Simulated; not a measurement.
# Ag3Pr3Ge3, PBE +U: a self-consistent calculation at fixed positions

Program: an electronic-structure code (development build), plane waves with its own PAW datasets. The cell is a known structure type with other elements put in, at an estimated volume. It was generated, and needn't be a real material.

## Input

Lengths are in Å, energies in eV and positions fractional. Keys for the starting density, mixing and convergence are left out.

```yaml
crystal:
  lattice:
    - [3.59375248, 6.22455787, 0.0]
    - [-3.59375248, 6.22455787, 0.0]
    - [0.0, 0.0, 4.24601489]
  atoms:
    - { symbol: Ag, position: [0.0, 0.0, 0.0] }
    - { symbol: Ag, position: [0.3333, 0.3334, 0.5] }
    - { symbol: Ag, position: [0.6667, 0.6666, 0.5] }
    - { symbol: Pr, position: [0.5856, 0.4144, 0.0], spin: 2.0 }
    - { symbol: Pr, position: [0.4144, 0.0, 0.0], spin: 2.0 }
    - { symbol: Pr, position: [0.0, 0.5856, 0.0], spin: 2.0 }
    - { symbol: Ge, position: [0.2428, 0.7572, 0.5] }
    - { symbol: Ge, position: [0.7572, 0.0, 0.5] }
    - { symbol: Ge, position: [0.0, 0.2428, 0.5] }
kpoints:
  mp_grid: { grid: [3, 3, 4], shift: [0.0, 0.0, 0.0] }
magnetization:
  spin_polarized: true
scf:
  occupations: { method: fermi_dirac, width: 0.0116 }
hamiltonian:
  pseudopotentials: { kind: paw }
  xc: pbe
  hubbard:
    projectors: all-electron-ortho-atomic
    sites: [{ species: Pr, l: f, u_eff: 7.47 }]
basis:
  ecutwfc: 420
```

## Result

- Free energy: -56460.9632 eV per cell, -6273.4404 eV per atom (its zero depends on the PAW datasets)
- Energy extrapolated to zero smearing: -56460.9612 eV per cell
- Valence electrons: 138
- k-points at the start of the run: 19 (the crystal's symmetry wasn't imposed)
- Spin: collinear
- Total spin moment of the cell: about 7.1 μB

Electrons near each atom are the smooth valence density's integral over a sphere (radii in Å: Ag 1.40, Pr 1.40, Ge 1.40). The spheres may overlap, only waves up to 11 Å⁻¹ are summed, and the values aren't ionic charges. The spin moments are the program's own, from other spheres that don't overlap.

| Atom | Electrons | Spin moment, μB |
|---|---|---|
| Ag 1 | 18.25 | 0.01 |
| Ag 2 | 18.26 | 0.04 |
| Ag 3 | 18.26 | 0.04 |
| Pr 4 | 10.44 | 2.09 |
| Pr 5 | 10.44 | 2.09 |
| Pr 6 | 10.44 | 2.09 |
| Ge 7 | 12.92 | -0.01 |
| Ge 8 | 12.92 | -0.01 |
| Ge 9 | 12.92 | -0.01 |

Long-wave Fourier components of the smooth valence density, as its integral over the cell times exp(-iG·r), in electrons:

| h k l | d, Å | Re | Im |
|---|---|---|---|
| 0 1 0 | 6.225 | 6.31 | 0.00 |
| 1 0 0 | 6.225 | 6.32 | 0.00 |
| 1 1 0 | 6.225 | 6.33 | 0.00 |
| 0 0 1 | 4.246 | -24.9 | 0.00 |
| 1 -1 0 | 3.594 | 24.2 | 7.03 |
| 1 2 0 | 3.594 | 24.2 | 7.04 |
| 2 1 0 | 3.594 | 24.1 | -7.03 |
| 0 1 1 | 3.508 | 11.6 | 0.00 |
| 0 1 -1 | 3.508 | 11.6 | 0.00 |
| 1 0 1 | 3.508 | 11.6 | 0.00 |
| 1 0 -1 | 3.508 | 11.6 | 0.00 |
| 1 1 1 | 3.508 | 11.6 | 0.00 |
| 1 1 -1 | 3.508 | 11.6 | 0.00 |
| 0 2 0 | 3.112 | 1.48 | 0.00 |

This state isn't known to be the ground state. An open f shell has many self-consistent states, and a run often ends in a higher one.
